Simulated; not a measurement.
# K4OS2, PBE: a self-consistent calculation at fixed positions

Program: an electronic-structure code (development build), plane waves with its own PAW datasets. The cell is a known structure type with other elements put in, then strained and with its atoms displaced. It was generated, and needn't be a real material.

## Input

Lengths are in Å, energies in eV and positions fractional. Keys for the starting density, mixing and convergence are left out.

```yaml
crystal:
  lattice:
    - [0.002325, 4.949354, -0.02832]
    - [4.951121, 0.002325, -0.008135]
    - [2.489789, 2.521326, -7.976314]
  atoms:
    - { symbol: K, position: [0.478945, 0.018776, 0.006523] }
    - { symbol: K, position: [0.989384, 0.500396, 0.012565] }
    - { symbol: K, position: [0.162057, 0.143705, 0.695747] }
    - { symbol: K, position: [0.82403, 0.884022, 0.310218] }
    - { symbol: O, position: [0.98224, 0.988305, 0.001382] }
    - { symbol: S, position: [0.353732, 0.368361, 0.298996] }
    - { symbol: S, position: [0.665324, 0.682882, 0.706991] }
kpoints:
  mp_grid: { grid: [4, 4, 3], shift: [0.5, 0.0, 0.5] }
magnetization:
  spin_polarized: false
scf:
  occupations: { method: fermi_dirac }
  lower_state_search: "off"
hamiltonian:
  pseudopotentials: { kind: paw }
  xc: pbe
basis:
  ecutwfc: 420
```

## Result

- Free energy: -8525.1860 eV per cell, -1217.8837 eV per atom (its zero depends on the PAW datasets)
- Energy extrapolated to zero smearing: -8524.9704 eV per cell
- Valence electrons: 54
- k-points at the start of the run: 24
- Spin: not polarised

Electrons near each atom are the smooth valence density's integral over a sphere (radii in Å: K 1.40, O 0.95, S 1.32). The spheres may overlap, only waves up to 11 Å⁻¹ are summed, and the values aren't ionic charges.

| Atom | Electrons |
|---|---|
| K 1 | 7.93 |
| K 2 | 7.93 |
| K 3 | 7.88 |
| K 4 | 7.87 |
| O 5 | 5.55 |
| S 6 | 5.09 |
| S 7 | 5.07 |

Long-wave Fourier components of the smooth valence density, as its integral over the cell times exp(-iG·r), in electrons:

| h k l | d, Å | Re | Im |
|---|---|---|---|
| 0 0 1 | 7.958 | 13.2 | -0.85 |
| 1 0 1 | 4.741 | 8.70 | 0.56 |
| 0 1 1 | 4.732 | 5.81 | 0.26 |
| 0 1 0 | 4.723 | 9.97 | -0.40 |
| 1 0 0 | 4.711 | 7.24 | 0.77 |
| 0 0 2 | 3.979 | 1.86 | -1.00 |
| 1 0 2 | 3.640 | 0.46 | -1.05 |
| 0 1 2 | 3.626 | -0.23 | 0.24 |
| 0 1 -1 | 3.614 | 0.94 | -0.70 |
| 1 0 -1 | 3.598 | 0.18 | -0.54 |
| 1 1 1 | 3.502 | 11.4 | -1.17 |
| 1 -1 0 | 3.499 | 11.4 | 0.51 |
| 1 1 2 | 3.218 | -11.3 | 2.29 |
| 1 -1 1 | 3.210 | -8.74 | -1.20 |

This state isn't known to be the ground state.
